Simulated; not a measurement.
# NdAu3B, a composed functional: a self-consistent calculation at fixed positions

Program: an electronic-structure code (development build), plane waves with its own PAW datasets. The cell is a known structure type with other elements put in, at an estimated volume. It was generated, and needn't be a real material.

## Input

Lengths are in Å, energies in eV and positions fractional. Keys for the starting density, mixing and convergence are left out.

```yaml
crystal:
  lattice:
    - [4.34634651, 0.0, 0.0]
    - [0.0, 4.34634651, 0.0]
    - [0.0, 0.0, 4.34634651]
  atoms:
    - { symbol: Nd, position: [0.0, 0.0, 0.0], spin: 3.0 }
    - { symbol: Au, position: [0.0, 0.5, 0.5] }
    - { symbol: Au, position: [0.5, 0.0, 0.5] }
    - { symbol: Au, position: [0.5, 0.5, 0.0] }
    - { symbol: B, position: [0.5, 0.5, 0.5] }
kpoints:
  mp_grid: { grid: [3, 3, 3], shift: [0, 0, 0] }
magnetization:
  spin_polarized: true
scf:
  occupations: { method: fermi_dirac }
hamiltonian:
  pseudopotentials: { kind: paw }
  xc:
    exchange: pbe
    correlation: pbe
    exx: { coeff: 0.429, omega: 0.314 }
basis:
  ecutwfc: 420
```

## Result

The hybrid ran on the mesh above. Its free energy and density were then corrected to a 4×4×4 mesh, by adding the change that a PBE run showed between the two meshes.

- Free energy: -46956.0360 eV per cell, -9391.2072 eV per atom (its zero depends on the PAW datasets)
- Valence electrons: 74
- Spin: collinear
- Total spin moment of the cell: about 4.3 μB

Electrons near each atom are the smooth valence density's integral over a sphere (radii in Å: Nd 1.40, Au 1.40, B 1.15). The spheres may overlap, only waves up to 11 Å⁻¹ are summed, and the values aren't ionic charges. The spin moments are the program's own, from other spheres that don't overlap.

| Atom | Electrons | Spin moment, μB |
|---|---|---|
| Nd 1 | 11.49 | 3.34 |
| Au 2 | 18.19 | 0.05 |
| Au 3 | 18.19 | 0.05 |
| Au 4 | 18.19 | 0.05 |
| B 5 | 3.20 | 0.03 |

Long-wave Fourier components of the smooth valence density, as its integral over the cell times exp(-iG·r), in electrons:

| h k l | d, Å | Re | Im |
|---|---|---|---|
| 0 0 1 | 4.346 | -7.73 | 0.00 |
| 0 1 0 | 4.346 | -7.73 | 0.00 |
| 1 0 0 | 4.346 | -7.73 | 0.00 |
| 0 1 1 | 3.073 | -3.96 | 0.00 |
| 0 1 -1 | 3.073 | -3.96 | 0.00 |
| 1 0 1 | 3.073 | -3.96 | 0.00 |
| 1 0 -1 | 3.073 | -3.96 | 0.00 |
| 1 1 0 | 3.073 | -3.96 | 0.00 |
| 1 -1 0 | 3.073 | -3.96 | 0.00 |
| 1 1 1 | 2.509 | 33.3 | 0.00 |
| 1 1 -1 | 2.509 | 33.3 | 0.00 |
| 1 -1 1 | 2.509 | 33.3 | 0.00 |
| 1 -1 -1 | 2.509 | 33.3 | 0.00 |
| 0 0 2 | 2.173 | 28.5 | 0.00 |

A later search on this cell and these settings reached a state 13 meV per atom lower, so the state above isn't the ground state. An open f shell has many self-consistent states, and a run often ends in a higher one.
